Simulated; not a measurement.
# Li2Mn4O8, PBE +U: a self-consistent calculation at fixed positions

Program: an electronic-structure code (development build), plane waves with its own PAW datasets. The cell matches entry 1514041 of the Crystallography Open Database, at 0.998 times its volume per atom.

## Input

Lengths are in Å, energies in eV and positions fractional. Keys for the starting density, mixing and convergence are left out.

```yaml
crystal:
  lattice:
    - [0.0, 4.11759022, 4.11759022]
    - [4.11759022, 0.0, 4.11759022]
    - [4.11759022, 4.11759022, 0.0]
  atoms:
    - { symbol: Li, position: [0.125, 0.125, 0.125] }
    - { symbol: Li, position: [0.875, 0.875, 0.875] }
    - { symbol: Mn, position: [0.5, 0.5, 0.5], spin: 4.5 }
    - { symbol: Mn, position: [0.0, 0.5, 0.5], spin: 4.5 }
    - { symbol: Mn, position: [0.5, 0.5, 0.0], spin: -4.5 }
    - { symbol: Mn, position: [0.5, 0.0, 0.5], spin: -4.5 }
    - { symbol: O, position: [0.26214, 0.26214, 0.26214] }
    - { symbol: O, position: [0.28642, 0.73786, 0.73786] }
    - { symbol: O, position: [0.26214, 0.26214, 0.71358] }
    - { symbol: O, position: [0.73786, 0.28642, 0.73786] }
    - { symbol: O, position: [0.71358, 0.26214, 0.26214] }
    - { symbol: O, position: [0.73786, 0.73786, 0.73786] }
    - { symbol: O, position: [0.26214, 0.71358, 0.26214] }
    - { symbol: O, position: [0.73786, 0.73786, 0.28642] }
kpoints:
  mp_grid: { grid: [4, 4, 4], shift: [0.0, 0.0, 0.0] }
magnetization:
  spin_polarized: true
scf:
  occupations: { method: fermi_dirac }
hamiltonian:
  pseudopotentials: { kind: paw }
  xc: pbe
  hubbard:
    projectors: all-electron-ortho-atomic
    sites: [{ species: Mn, l: d, u_eff: 4.71 }]
total_charge: -1
basis:
  ecutwfc: 420
```

## Result

- Free energy: -20529.6714 eV per cell, -1466.4051 eV per atom (its zero depends on the PAW datasets)
- Energy extrapolated to zero smearing: -20529.6091 eV per cell
- Valence electrons: 115
- k-points at the start of the run: 18
- Spin: collinear
- Total spin moment of the cell: about 0.0 μB

Electrons near each atom are the smooth valence density's integral over a sphere (radii in Å: Li 1.40, Mn 1.40, O 0.95). The spheres may overlap, only waves up to 11 Å⁻¹ are summed, and the values aren't ionic charges. The spin moments are the program's own, from other spheres that don't overlap.

| Atom | Electrons | Spin moment, μB |
|---|---|---|
| Li 1 | 3.68 | 0.00 |
| Li 2 | 3.68 | 0.00 |
| Mn 3 | 15.40 | 3.29 |
| Mn 4 | 15.40 | 3.29 |
| Mn 5 | 15.40 | -3.29 |
| Mn 6 | 15.40 | -3.29 |
| O 7 | 5.77 | -0.04 |
| O 8 | 5.77 | -0.04 |
| O 9 | 5.77 | 0.04 |
| O 10 | 5.77 | 0.04 |
| O 11 | 5.77 | -0.04 |
| O 12 | 5.77 | -0.04 |
| O 13 | 5.77 | 0.04 |
| O 14 | 5.77 | 0.04 |

Long-wave Fourier components of the smooth valence density, as its integral over the cell times exp(-iG·r), in electrons:

| h k l | d, Å | Re | Im |
|---|---|---|---|
| 0 0 1 | 4.755 | -26.6 | 0.00 |
| 0 1 0 | 4.755 | -26.6 | 0.00 |
| 1 0 0 | 4.755 | -26.6 | 0.00 |
| 1 1 1 | 4.755 | 26.6 | 0.00 |
| 0 1 -1 | 2.912 | 4.60 | 0.00 |
| 1 0 -1 | 2.912 | 4.57 | 0.00 |
| 1 1 2 | 2.912 | -4.57 | 0.00 |
| 1 2 1 | 2.912 | -4.57 | 0.00 |
| 1 -1 0 | 2.912 | 4.57 | 0.00 |
| 2 1 1 | 2.912 | -4.60 | 0.00 |
| 0 1 2 | 2.483 | -19.3 | 0.00 |
| 0 2 1 | 2.483 | -19.3 | 0.00 |
| 1 0 2 | 2.483 | -19.2 | 0.00 |
| 1 1 -1 | 2.483 | 19.2 | 0.00 |

This state isn't known to be the ground state.
